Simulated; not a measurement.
# ZrTe4Ag2Rb2, r2SCAN: a self-consistent calculation at fixed positions

Program: an electronic-structure code (development build), plane waves with its own PAW datasets. The cell is a known structure type with other elements put in, at an estimated volume. It was generated, and needn't be a real material.

## Input

Lengths are in Å, energies in eV and positions fractional. Keys for the starting density, mixing and convergence are left out.

```yaml
crystal:
  lattice:
    - [6.522049, 0.0, 0.0]
    - [3.261024, -7.598367, 0.0]
    - [0.0, 0.0, -6.532071]
  atoms:
    - { symbol: Zr, position: [0.0, 0.0, 0.0] }
    - { symbol: Te, position: [0.13618, 0.21242, 0.24098] }
    - { symbol: Te, position: [0.86382, 0.78758, 0.24098] }
    - { symbol: Te, position: [0.3486, 0.78758, 0.75902] }
    - { symbol: Te, position: [0.6514, 0.21242, 0.75902] }
    - { symbol: Ag, position: [0.0, 0.0, 0.5] }
    - { symbol: Ag, position: [0.5, 0.0, 0.0] }
    - { symbol: Rb, position: [0.5, 0.5, 0.2603] }
    - { symbol: Rb, position: [0.0, 0.5, 0.7397] }
kpoints:
  mp_grid: { grid: [3, 3, 3], shift: [0.0, 0.5, 0.5] }
magnetization:
  spin_polarized: false
scf:
  occupations: { method: fermi_dirac }
  lower_state_search: "off"
hamiltonian:
  pseudopotentials: { kind: paw }
  xc: r2scan
basis:
  ecutwfc: 500
```

## Result

- Free energy: -53946.4960 eV per cell, -5994.0551 eV per atom (its zero depends on the PAW datasets)
- Energy extrapolated to zero smearing: -53946.4960 eV per cell
- Valence electrons: 132
- k-points at the start of the run: 8
- Spin: not polarised

Electrons near each atom are the smooth valence density's integral over a sphere (radii in Å: Zr 1.40, Te 1.40, Ag 1.40, Rb 1.40). The spheres may overlap, only waves up to 11 Å⁻¹ are summed, and the values aren't ionic charges.

| Atom | Electrons |
|---|---|
| Zr 1 | 10.00 |
| Te 2 | 14.21 |
| Te 3 | 14.21 |
| Te 4 | 14.21 |
| Te 5 | 14.21 |
| Ag 6 | 18.06 |
| Ag 7 | 18.07 |
| Rb 8 | 7.44 |
| Rb 9 | 7.44 |

Long-wave Fourier components of the smooth valence density, as its integral over the cell times exp(-iG·r), in electrons:

| h k l | d, Å | Re | Im |
|---|---|---|---|
| 0 1 0 | 7.598 | 44.2 | 0.00 |
| 0 0 1 | 6.532 | 12.3 | 0.00 |
| 1 0 0 | 5.993 | 11.7 | 0.00 |
| 1 1 0 | 5.993 | 11.7 | 0.00 |
| 0 1 1 | 4.953 | 10.2 | 0.00 |
| 0 1 -1 | 4.953 | 10.2 | 0.00 |
| 1 0 1 | 4.416 | -22.6 | -18.4 |
| 1 0 -1 | 4.416 | -22.6 | 18.4 |
| 1 1 1 | 4.416 | -22.6 | 18.4 |
| 1 1 -1 | 4.416 | -22.6 | -18.4 |
| 1 -1 0 | 4.001 | 6.59 | 0.00 |
| 1 2 0 | 4.001 | 6.59 | 0.00 |
| 0 2 0 | 3.799 | 6.94 | 0.00 |
| 1 -1 1 | 3.412 | -20.9 | -47.5 |

This state isn't known to be the ground state.
